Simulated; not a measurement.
# Sb4Sn2Se4, r2SCAN: a self-consistent calculation at fixed positions

Program: an electronic-structure code (development build), plane waves with its own PAW datasets. The cell is a known structure type with other elements put in, at an estimated volume. It was generated, and needn't be a real material.

## Input

Lengths are in Å, energies in eV and positions fractional. Keys for the starting density, mixing and convergence are left out.

```yaml
crystal:
  lattice:
    - [0.0, 4.132198, 0.0]
    - [5.610145, -2.066099, 0.0]
    - [-0.049223, 2.066099, -11.790844]
  atoms:
    - { symbol: Sb, position: [0.9548, 0.7341, 0.8245] }
    - { symbol: Sb, position: [0.0452, 0.2659, 0.1755] }
    - { symbol: Sb, position: [0.8119, 0.2259, 0.6021] }
    - { symbol: Sb, position: [0.1881, 0.7741, 0.3979] }
    - { symbol: Sn, position: [0.3942, 0.7728, 0.9844] }
    - { symbol: Sn, position: [0.6058, 0.2272, 0.0156] }
    - { symbol: Se, position: [0.2114, 0.1852, 0.7624] }
    - { symbol: Se, position: [0.7886, 0.8148, 0.2376] }
    - { symbol: Se, position: [0.5937, 0.779, 0.5916] }
    - { symbol: Se, position: [0.4063, 0.221, 0.4084] }
kpoints:
  mp_grid: { grid: [5, 3, 2], shift: [0.0, 0.0, 0.0] }
magnetization:
  spin_polarized: false
scf:
  occupations: { method: fermi_dirac }
  lower_state_search: "off"
hamiltonian:
  pseudopotentials: { kind: paw }
  xc: r2scan
basis:
  ecutwfc: 500
```

## Result

- Free energy: -59986.3065 eV per cell, -5998.6306 eV per atom (its zero depends on the PAW datasets)
- Energy extrapolated to zero smearing: -59986.2319 eV per cell
- Valence electrons: 152
- k-points at the start of the run: 16
- Spin: not polarised

Electrons near each atom are the smooth valence density's integral over a sphere (radii in Å: Sb 1.40, Sn 1.40, Se 1.40). The spheres may overlap, only waves up to 11 Å⁻¹ are summed, and the values aren't ionic charges.

| Atom | Electrons |
|---|---|
| Sb 1 | 13.08 |
| Sb 2 | 13.08 |
| Sb 3 | 12.93 |
| Sb 4 | 12.93 |
| Sn 5 | 12.33 |
| Sn 6 | 12.33 |
| Se 7 | 14.99 |
| Se 8 | 14.99 |
| Se 9 | 15.01 |
| Se 10 | 15.01 |

Long-wave Fourier components of the smooth valence density, as its integral over the cell times exp(-iG·r), in electrons:

| h k l | d, Å | Re | Im |
|---|---|---|---|
| 0 0 1 | 11.791 | -7.01 | 0.00 |
| 0 0 2 | 5.895 | -1.24 | 0.00 |
| 0 1 0 | 5.610 | 20.8 | 0.00 |
| 0 1 -1 | 5.074 | -5.07 | 0.00 |
| 0 1 1 | 5.058 | -3.21 | 0.00 |
| 0 1 -2 | 4.073 | 12.2 | 0.00 |
| 0 1 2 | 4.056 | -18.1 | 0.00 |
| 0 0 3 | 3.930 | 3.29 | 0.00 |
| 1 0 0 | 3.827 | -1.90 | 0.00 |
| 1 -1 1 | 3.827 | -1.90 | 0.00 |
| 1 0 1 | 3.825 | 6.19 | 0.00 |
| 1 -1 0 | 3.825 | 6.19 | 0.00 |
| 1 0 -1 | 3.479 | 4.13 | 0.00 |
| 1 -1 2 | 3.479 | 4.12 | 0.00 |

This state isn't known to be the ground state.
